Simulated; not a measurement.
# S6PdTa2, PBE: a self-consistent calculation at fixed positions

Program: an electronic-structure code (development build), plane waves with its own PAW datasets. The cell is strained, with displaced atoms. It was generated, and needn't be a real material.

## Input

Lengths are in Å, energies in eV and positions fractional. Keys for the starting density, mixing and convergence are left out.

```yaml
crystal:
  lattice:
    - [-0.005778, 3.1776, 0.011337]
    - [5.906127, -1.599208, -0.057111]
    - [-1.499671, 1.560441, -8.810436]
  atoms:
    - { symbol: S, position: [0.01622, 0.775413, 0.76275] }
    - { symbol: S, position: [0.997892, 0.219544, 0.236669] }
    - { symbol: Pd, position: [0.001955, 0.998061, 0.993289] }
    - { symbol: S, position: [0.776014, 0.686758, 0.12746] }
    - { symbol: S, position: [0.216534, 0.309765, 0.873796] }
    - { symbol: Ta, position: [0.32269, 0.925918, 0.298781] }
    - { symbol: Ta, position: [0.691688, 0.071978, 0.714211] }
    - { symbol: S, position: [0.32235, 0.221686, 0.536781] }
    - { symbol: S, position: [0.655822, 0.771417, 0.462725] }
kpoints:
  mp_grid: { grid: [6, 3, 2], shift: [0.5, 0.0, 0.5] }
magnetization:
  spin_polarized: false
scf:
  occupations: { method: fermi_dirac }
  lower_state_search: "off"
hamiltonian:
  pseudopotentials: { kind: paw }
  xc: pbe
basis:
  ecutwfc: 420
```

## Result

- Free energy: -32256.8901 eV per cell, -3584.0989 eV per atom (its zero depends on the PAW datasets)
- Energy extrapolated to zero smearing: -32256.8782 eV per cell
- Valence electrons: 80
- k-points at the start of the run: 18
- Spin: not polarised

Electrons near each atom are the smooth valence density's integral over a sphere (radii in Å: S 1.32, Pd 1.40, Ta 1.40). The spheres may overlap, only waves up to 11 Å⁻¹ are summed, and the values aren't ionic charges.

| Atom | Electrons |
|---|---|
| S 1 | 5.53 |
| S 2 | 5.44 |
| Pd 3 | 17.66 |
| S 4 | 5.45 |
| S 5 | 5.56 |
| Ta 6 | 11.40 |
| Ta 7 | 11.42 |
| S 8 | 5.46 |
| S 9 | 5.48 |

Long-wave Fourier components of the smooth valence density, as its integral over the cell times exp(-iG·r), in electrons:

| h k l | d, Å | Re | Im |
|---|---|---|---|
| 0 0 1 | 8.829 | 8.65 | 0.92 |
| 0 1 0 | 5.829 | 34.2 | 0.33 |
| 0 1 -1 | 5.264 | -0.79 | -1.17 |
| 0 1 1 | 4.544 | 14.1 | 0.59 |
| 0 0 2 | 4.414 | -2.18 | 2.50 |
| 0 1 -2 | 3.823 | 2.01 | -1.84 |
| 0 1 2 | 3.277 | -0.26 | 2.23 |
| 1 -1 1 | 3.042 | 9.24 | 0.27 |
| 1 0 0 | 3.042 | 10.0 | -0.28 |
| 1 -1 0 | 3.006 | 10.8 | 0.46 |
| 1 0 1 | 2.993 | 10.2 | 1.52 |
| 0 0 3 | 2.943 | 11.5 | 0.36 |
| 0 2 0 | 2.914 | 6.12 | -0.04 |
| 0 2 -1 | 2.908 | 5.10 | -0.63 |

This state isn't known to be the ground state.
